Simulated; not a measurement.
# Ni2PSn, a composed functional: a self-consistent calculation at fixed positions

Program: an electronic-structure code (development build), plane waves with its own PAW datasets. The cell is a known structure type with other elements put in, then strained and with its atoms displaced. It was generated, and needn't be a real material.

## Input

Lengths are in Å, energies in eV and positions fractional. Keys for the starting density, mixing and convergence are left out.

```yaml
crystal:
  lattice:
    - [-0.026438, 3.040677, 3.015977]
    - [2.981228, 0.014305, 2.975235]
    - [3.016967, 3.035674, -0.021434]
  atoms:
    - { symbol: Ni, position: [0.234852, 0.296454, 0.22889] }
    - { symbol: Ni, position: [0.727794, 0.726241, 0.795112] }
    - { symbol: P, position: [0.424836, 0.610852, 0.438814] }
    - { symbol: Sn, position: [0.983655, 0.041033, 0.963751] }
kpoints:
  mp_grid: { grid: [5, 5, 5], shift: [0.5, 0.0, 0.0] }
magnetization:
  spin_polarized: false
scf:
  occupations: { method: fermi_dirac }
  lower_state_search: "off"
hamiltonian:
  pseudopotentials: { kind: paw }
  xc: { exchange: { pbe: 0.37, slater: 0.63 }, correlation: lyp }
basis:
  ecutwfc: 420
```

## Result

- Free energy: -18179.5536 eV per cell, -4544.8884 eV per atom (its zero depends on the PAW datasets)
- Energy extrapolated to zero smearing: -18179.5135 eV per cell
- Valence electrons: 55
- k-points at the start of the run: 63
- Spin: not polarised

Electrons near each atom are the smooth valence density's integral over a sphere (radii in Å: Ni 1.38, P 1.39, Sn 1.40). The spheres may overlap, only waves up to 11 Å⁻¹ are summed, and the values aren't ionic charges.

| Atom | Electrons |
|---|---|
| Ni 1 | 17.88 |
| Ni 2 | 17.96 |
| P 3 | 4.62 |
| Sn 4 | 12.64 |

Long-wave Fourier components of the smooth valence density, as its integral over the cell times exp(-iG·r), in electrons:

| h k l | d, Å | Re | Im |
|---|---|---|---|
| 1 0 0 | 3.511 | 6.44 | -0.19 |
| 0 0 1 | 3.503 | 12.8 | 0.75 |
| 1 1 1 | 3.470 | 7.85 | 0.28 |
| 0 1 0 | 3.448 | 0.70 | -0.43 |
| 1 0 1 | 3.031 | -18.0 | 2.97 |
| 0 1 1 | 3.012 | -17.2 | 3.21 |
| 1 1 0 | 3.006 | -16.7 | -2.91 |
| 1 0 -1 | 2.150 | 27.4 | 3.50 |
| 2 1 1 | 2.141 | 28.0 | 3.21 |
| 1 1 2 | 2.140 | 27.5 | -0.38 |
| 1 -1 0 | 2.133 | 26.7 | 6.45 |
| 0 1 -1 | 2.127 | 25.2 | -2.89 |
| 1 2 1 | 2.106 | 26.9 | -3.35 |
| 2 0 1 | 1.830 | 0.98 | 1.31 |

This state isn't known to be the ground state.
